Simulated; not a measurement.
# ZnMo, PBE with spin-orbit coupling: a self-consistent calculation at fixed positions

Program: an electronic-structure code (development build), plane waves with its own PAW datasets. The cell is a known structure type with other elements put in, then strained and with its atoms displaced. It was generated, and needn't be a real material.

## Input

Lengths are in Å, energies in eV and positions fractional. Keys for the starting density, mixing and convergence are left out.

```yaml
crystal:
  lattice:
    - [3.249683, 0.007111, 0.008553]
    - [0.007111, 3.234821, 0.010458]
    - [0.008553, 0.010458, 3.262301]
  atoms:
    - { symbol: Zn, position: [0.515695, 0.528268, 0.478472] }
    - { symbol: Mo, position: [0.997777, 0.991823, 0.009188], spin: 2, spin_axis: [-0.94337, 0.32882, -0.04394] }
kpoints:
  mp_grid: { grid: [6, 6, 6], shift: [0.5, 0.5, 0.5] }
magnetization:
  noncollinear: true
  spin_orbit: true
scf:
  occupations: { method: gaussian, width: 0.0137 }
hamiltonian:
  pseudopotentials: { kind: paw_fr }
  xc: pbe
basis:
  ecutwfc: 420
```

## Result

- Free energy: -8275.0831 eV per cell, -4137.5415 eV per atom (its zero depends on the PAW datasets)
- Energy extrapolated to zero smearing: -8275.0831 eV per cell
- Valence electrons: 26
- k-points at the start of the run: 216
- Spin: spinor wavefunctions
- Total spin moment of the cell: about (-0.5, 0.5, 0.0) μB

Electrons near each atom are the smooth valence density's integral over a sphere (radii in Å: Zn 1.40, Mo 1.40). The spheres may overlap, only waves up to 11 Å⁻¹ are summed, and the values aren't ionic charges. The spin moments are the program's own, under a smooth weight round each atom that overlaps its neighbours', so an atom can show some of a neighbour's spin and they needn't add up to the total.

| Atom | Electrons | Spin moment (x, y, z), μB |
|---|---|---|
| Zn 1 | 11.39 | -0.02, 0.02, 0.00 |
| Mo 2 | 12.36 | -0.31, 0.33, -0.01 |

Long-wave Fourier components of the smooth valence density, as its integral over the cell times exp(-iG·r), in electrons:

| h k l | d, Å | Re | Im |
|---|---|---|---|
| 0 0 1 | 3.262 | -0.42 | -1.69 |
| 1 0 0 | 3.250 | -0.46 | 0.99 |
| 0 1 0 | 3.235 | -0.39 | 2.00 |
| 1 0 1 | 2.308 | 12.5 | 0.02 |
| 0 1 1 | 2.304 | 12.5 | -0.34 |
| 1 1 0 | 2.298 | 12.2 | -1.58 |
| 1 0 -1 | 2.296 | 12.3 | -1.25 |
| 0 1 -1 | 2.290 | 12.1 | -1.59 |
| 1 -1 0 | 2.288 | 12.4 | 0.36 |
| 1 1 1 | 1.886 | -2.08 | 0.88 |
| 1 -1 -1 | 1.874 | -2.15 | 0.41 |
| 1 -1 1 | 1.872 | -2.04 | -1.63 |
| 1 1 -1 | 1.871 | -1.69 | 2.85 |
| 0 0 2 | 1.631 | 7.99 | 1.07 |

This state isn't known to be the ground state.
